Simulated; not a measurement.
# CdNa4P2, a composed functional: a self-consistent calculation at fixed positions

Program: an electronic-structure code (development build), plane waves with its own PAW datasets. The cell is strained, with displaced atoms. It was generated, and needn't be a real material.

## Input

Lengths are in Å, energies in eV and positions fractional. Keys for the starting density, mixing and convergence are left out.

```yaml
crystal:
  lattice:
    - [2.842449, 4.937747, -0.004443]
    - [-2.865078, 4.950812, -0.006632]
    - [-2.85407, 1.644498, 9.043746]
  atoms:
    - { symbol: Cd, position: [0.014764, 0.996901, 0.993799] }
    - { symbol: Na, position: [0.397632, 0.21596, 0.169708] }
    - { symbol: Na, position: [0.60906, 0.786988, 0.818129] }
    - { symbol: P, position: [0.076985, 0.823343, 0.256675] }
    - { symbol: P, position: [0.901687, 0.187195, 0.731975] }
    - { symbol: Na, position: [0.20329, 0.599807, 0.614967] }
    - { symbol: Na, position: [0.788789, 0.420062, 0.37789] }
kpoints:
  mp_grid: { grid: [4, 4, 2], shift: [0.5, 0.5, 0.0] }
magnetization:
  spin_polarized: false
scf:
  occupations: { method: fermi_dirac }
  lower_state_search: "off"
hamiltonian:
  pseudopotentials: { kind: paw }
  xc:
    exchange: { pbe: { weight: 1.0, kappa: 0.561, mu: 0.2358 } }
    correlation: { pbe: { weight: 1.0, beta: 0.0349 } }
basis:
  ecutwfc: 420
```

## Result

- Free energy: -15753.5339 eV per cell, -2250.5048 eV per atom (its zero depends on the PAW datasets)
- Energy extrapolated to zero smearing: -15753.5284 eV per cell
- Valence electrons: 66
- k-points at the start of the run: 16
- Spin: not polarised

Electrons near each atom are the smooth valence density's integral over a sphere (radii in Å: Cd 1.40, Na 1.40, P 1.39). The spheres may overlap, only waves up to 11 Å⁻¹ are summed, and the values aren't ionic charges.

| Atom | Electrons |
|---|---|
| Cd 1 | 18.90 |
| Na 2 | 8.15 |
| Na 3 | 8.15 |
| P 4 | 4.27 |
| P 5 | 4.28 |
| Na 6 | 8.14 |
| Na 7 | 8.14 |

Long-wave Fourier components of the smooth valence density, as its integral over the cell times exp(-iG·r), in electrons:

| h k l | d, Å | Re | Im |
|---|---|---|---|
| 0 0 1 | 9.047 | 13.4 | 0.72 |
| 0 1 1 | 4.871 | 15.3 | 0.51 |
| 1 1 0 | 4.866 | 15.4 | -0.84 |
| 1 0 0 | 4.854 | 14.9 | -0.80 |
| 0 1 0 | 4.655 | 10.1 | 0.99 |
| 1 1 1 | 4.642 | 10.2 | -0.10 |
| 1 0 -1 | 4.637 | 9.74 | -2.28 |
| 0 0 2 | 4.523 | 1.71 | 0.15 |
| 1 1 -1 | 4.000 | 4.96 | -1.21 |
| 0 1 2 | 3.997 | 5.84 | 0.38 |
| 1 0 1 | 3.989 | 5.70 | -1.09 |
| 0 1 -1 | 3.662 | 38.0 | -1.80 |
| 1 0 -2 | 3.652 | 37.7 | -4.15 |
| 1 1 2 | 3.651 | 38.1 | 0.32 |

This state isn't known to be the ground state.
